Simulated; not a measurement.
# N2Br2H8, r2SCAN: a self-consistent calculation at fixed positions

Program: an electronic-structure code (development build), plane waves with its own PAW datasets. The cell is a crystal's, with a point defect. It was generated, and needn't be a real material.

## Input

Lengths are in Å, energies in eV and positions fractional. Keys for the starting density, mixing and convergence are left out.

```yaml
crystal:
  lattice:
    - [5.727353, 0.019671, 0.006799]
    - [0.019671, 5.742194, -0.001156]
    - [0.004827, -0.000821, 4.092222]
  atoms:
    - { symbol: "N", position: [0.008965, 0.000733, 0.006963] }
    - { symbol: Br, position: [0.504903, 0.511961, 0.015492] }
    - { symbol: "N", position: [0.982763, 0.50385, 0.47094] }
    - { symbol: Br, position: [0.507944, 0.998854, 0.520478] }
    - { symbol: H, position: [0.005909, 0.155823, 0.15991] }
    - { symbol: H, position: [0.367568, 0.491148, 0.154401] }
    - { symbol: H, position: [0.008606, 0.852781, 0.146433] }
    - { symbol: H, position: [0.639778, 0.496883, 0.160033] }
    - { symbol: H, position: [0.487739, 0.354254, 0.846946] }
    - { symbol: H, position: [0.862937, 0.005013, 0.848509] }
    - { symbol: H, position: [0.493752, 0.648261, 0.859052] }
    - { symbol: H, position: [0.141843, 0.990717, 0.862437] }
kpoints:
  mp_grid: { grid: [3, 3, 5], shift: [0.5, 0.5, 0.5] }
magnetization:
  spin_polarized: false
scf:
  occupations: { method: gaussian, width: 0.2925 }
  lower_state_search: "off"
hamiltonian:
  pseudopotentials: { kind: paw }
  xc: r2scan
total_charge: -1
basis:
  ecutwfc: 500
```

## Result

- Free energy: -6443.0594 eV per cell, -536.9216 eV per atom (its zero depends on the PAW datasets)
- Energy extrapolated to zero smearing: -6443.0084 eV per cell
- Valence electrons: 33
- k-points at the start of the run: 23
- Spin: not polarised

Electrons near each atom are the smooth valence density's integral over a sphere (radii in Å: N 1.02, Br 1.40, H 0.66). The spheres may overlap, only waves up to 11 Å⁻¹ are summed, and the values aren't ionic charges.

| Atom | Electrons |
|---|---|
| N 1 | 5.68 |
| Br 2 | 8.20 |
| N 3 | 4.36 |
| Br 4 | 6.15 |
| H 5 | 0.81 |
| H 6 | 1.29 |
| H 7 | 0.93 |
| H 8 | 1.27 |
| H 9 | 1.11 |
| H 10 | 0.87 |
| H 11 | 1.24 |
| H 12 | 1.06 |

Long-wave Fourier components of the smooth valence density, as its integral over the cell times exp(-iG·r), in electrons:

| h k l | d, Å | Re | Im |
|---|---|---|---|
| 0 1 0 | 5.742 | -0.21 | 0.49 |
| 1 0 0 | 5.727 | -1.50 | 0.57 |
| 0 0 1 | 4.092 | 2.55 | -0.86 |
| 1 1 0 | 4.069 | 2.73 | -0.90 |
| 1 -1 0 | 4.041 | 2.82 | -0.37 |
| 1 0 1 | 3.333 | 0.27 | -2.43 |
| 0 1 -1 | 3.333 | 0.63 | -1.92 |
| 0 1 1 | 3.332 | 0.83 | 2.26 |
| 1 0 -1 | 3.326 | 0.05 | 0.83 |
| 1 1 1 | 2.887 | 13.1 | -0.55 |
| 1 1 -1 | 2.883 | 13.7 | -0.13 |
| 1 -1 1 | 2.878 | 13.3 | -0.05 |
| 1 -1 -1 | 2.873 | 13.3 | 0.42 |
| 0 2 0 | 2.871 | 13.2 | -0.40 |

This state isn't known to be the ground state.
